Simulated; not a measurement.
# BSiAg2Gd, HSE06: a self-consistent calculation at fixed positions

Program: an electronic-structure code (development build), plane waves with its own PAW datasets. The cell is a crystal's, with a point defect. It was generated, and needn't be a real material.

## Input

Lengths are in Å, energies in eV and positions fractional. Keys for the starting density, mixing and convergence are left out.

```yaml
crystal:
  lattice:
    - [0.067764, 3.99832, 0.004197]
    - [4.065338, 0.067764, -0.005524]
    - [2.073677, 2.027628, -5.256602]
  atoms:
    - { symbol: B, position: [0.385384, 0.366638, 0.224525], spin: 0.0 }
    - { symbol: Si, position: [0.604156, 0.6285, 0.745156], spin: 0.0 }
    - { symbol: Ag, position: [0.794058, 0.287222, 0.508649], spin: 0.0 }
    - { symbol: Ag, position: [0.292354, 0.73945, 0.482827], spin: 0.0 }
    - { symbol: Gd, position: [0.963458, 0.001946, 0.021844], spin: 7.0 }
kpoints:
  mp_grid: { grid: [3, 3, 2], shift: [0, 0, 0] }
magnetization:
  spin_polarized: true
scf:
  occupations: { method: gaussian, width: 0.1684 }
hamiltonian:
  pseudopotentials: { kind: paw }
  xc: hse06
basis:
  ecutwfc: 420
```

## Result

The hybrid ran on the mesh above. Its free energy and density were then corrected to a 5×5×4 mesh, by adding the change that a PBE run showed between the two meshes.

- Free energy: -25313.9597 eV per cell, -5062.7919 eV per atom (its zero depends on the PAW datasets)
- Valence electrons: 63
- k-points at the start of the run: 10
- Spin: collinear
- Total spin moment of the cell: about 7.1 μB

Electrons near each atom are the smooth valence density's integral over a sphere (radii in Å: B 1.15, Si 1.40, Ag 1.40, Gd 1.40). The spheres may overlap, only waves up to 11 Å⁻¹ are summed, and the values aren't ionic charges. The spin moments are the program's own, from other spheres that don't overlap.

| Atom | Electrons | Spin moment, μB |
|---|---|---|
| B 1 | 2.41 | -0.03 |
| Si 2 | 3.74 | -0.01 |
| Ag 3 | 18.48 | -0.01 |
| Ag 4 | 18.49 | -0.01 |
| Gd 5 | 15.60 | 7.07 |

Long-wave Fourier components of the smooth valence density, as its integral over the cell times exp(-iG·r), in electrons:

| h k l | d, Å | Re | Im |
|---|---|---|---|
| 0 0 1 | 5.256 | -18.0 | -2.52 |
| 0 1 1 | 3.794 | 16.0 | -2.53 |
| 0 1 0 | 3.787 | 5.47 | 0.14 |
| 1 0 0 | 3.738 | 9.23 | 2.63 |
| 1 0 1 | 3.733 | 7.30 | 1.47 |
| 1 1 1 | 2.898 | -10.5 | 8.90 |
| 1 -1 0 | 2.803 | -12.0 | 6.73 |
| 0 1 2 | 2.657 | 2.70 | -1.90 |
| 0 1 -1 | 2.650 | 11.9 | 0.63 |
| 1 0 -1 | 2.638 | 11.2 | 2.45 |
| 1 0 2 | 2.632 | 13.9 | -0.71 |
| 0 0 2 | 2.628 | 29.4 | -1.75 |
| 1 1 2 | 2.539 | 28.8 | -7.10 |
| 1 1 0 | 2.538 | 29.0 | -5.30 |

This state isn't known to be the ground state.
